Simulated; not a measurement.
# YCuBr3, PBE with spin-orbit coupling: a self-consistent calculation at fixed positions

Program: an electronic-structure code (development build), plane waves with its own PAW datasets. The cell is a known structure type with other elements put in, then strained and with its atoms displaced. It was generated, and needn't be a real material.

## Input

Lengths are in Å, energies in eV and positions fractional. Keys for the starting density, mixing and convergence are left out.

```yaml
crystal:
  lattice:
    - [0.018086, 4.769671, 0.063838]
    - [4.840366, 0.018086, -0.033651]
    - [2.471458, 2.313763, -6.044663]
  atoms:
    - { symbol: "Y", position: [0.173792, 0.14702, 0.732968] }
    - { symbol: Cu, position: [0.504581, 0.557326, 0.944716], spin: 1, spin_axis: [0.00379, 0.9999, 0.01338] }
    - { symbol: Br, position: [0.926072, 0.389354, 0.228239] }
    - { symbol: Br, position: [0.423315, 0.937773, 0.22701] }
    - { symbol: Br, position: [0.700089, 0.745765, 0.550324] }
kpoints:
  mp_grid: { grid: [4, 4, 3], shift: [0.0, 0.0, 0.5] }
magnetization:
  noncollinear: true
  spin_orbit: true
scf:
  occupations: { method: fermi_dirac, width: 0.1168 }
hamiltonian:
  pseudopotentials: { kind: paw_fr }
  xc: pbe
basis:
  ecutwfc: 420
```

## Result

- Free energy: -18826.3348 eV per cell, -3765.2670 eV per atom (its zero depends on the PAW datasets)
- Energy extrapolated to zero smearing: -18826.2566 eV per cell
- Valence electrons: 51
- k-points at the start of the run: 48
- Spin: spinor wavefunctions
- Total spin moment of the cell: about (0.0, 0.7, 0.0) μB

Electrons near each atom are the smooth valence density's integral over a sphere (radii in Å: Y 1.40, Cu 1.40, Br 1.40). The spheres may overlap, only waves up to 11 Å⁻¹ are summed, and the values aren't ionic charges. The spin moments are the program's own, under a smooth weight round each atom that overlaps its neighbours', so an atom can show some of a neighbour's spin and they needn't add up to the total.

| Atom | Electrons | Spin moment (x, y, z), μB |
|---|---|---|
| Y 1 | 8.56 | 0.00, 0.24, 0.01 |
| Cu 2 | 18.18 | 0.00, 0.01, 0.00 |
| Br 3 | 6.05 | 0.00, 0.00, 0.00 |
| Br 4 | 6.04 | 0.00, 0.00, 0.00 |
| Br 5 | 6.05 | 0.00, 0.02, 0.00 |

Long-wave Fourier components of the smooth valence density, as its integral over the cell times exp(-iG·r), in electrons:

| h k l | d, Å | Re | Im |
|---|---|---|---|
| 0 0 1 | 6.058 | 12.0 | 4.94 |
| 0 1 1 | 4.516 | -13.8 | -0.23 |
| 1 0 0 | 4.478 | -14.7 | -1.55 |
| 0 1 0 | 4.473 | -10.6 | 3.61 |
| 1 0 1 | 4.397 | -9.91 | -6.04 |
| 1 1 1 | 3.410 | 17.8 | 0.36 |
| 1 -1 0 | 3.384 | 16.4 | 5.42 |
| 1 0 -1 | 3.123 | -17.0 | 1.15 |
| 0 1 2 | 3.123 | -16.9 | 1.68 |
| 0 1 -1 | 3.079 | -13.8 | 4.43 |
| 1 0 2 | 3.042 | -13.9 | -2.20 |
| 0 0 2 | 3.029 | 2.59 | 4.83 |
| 1 -1 -1 | 2.991 | 9.63 | -12.3 |
| 1 1 0 | 2.983 | 5.61 | -15.9 |

This state isn't known to be the ground state.
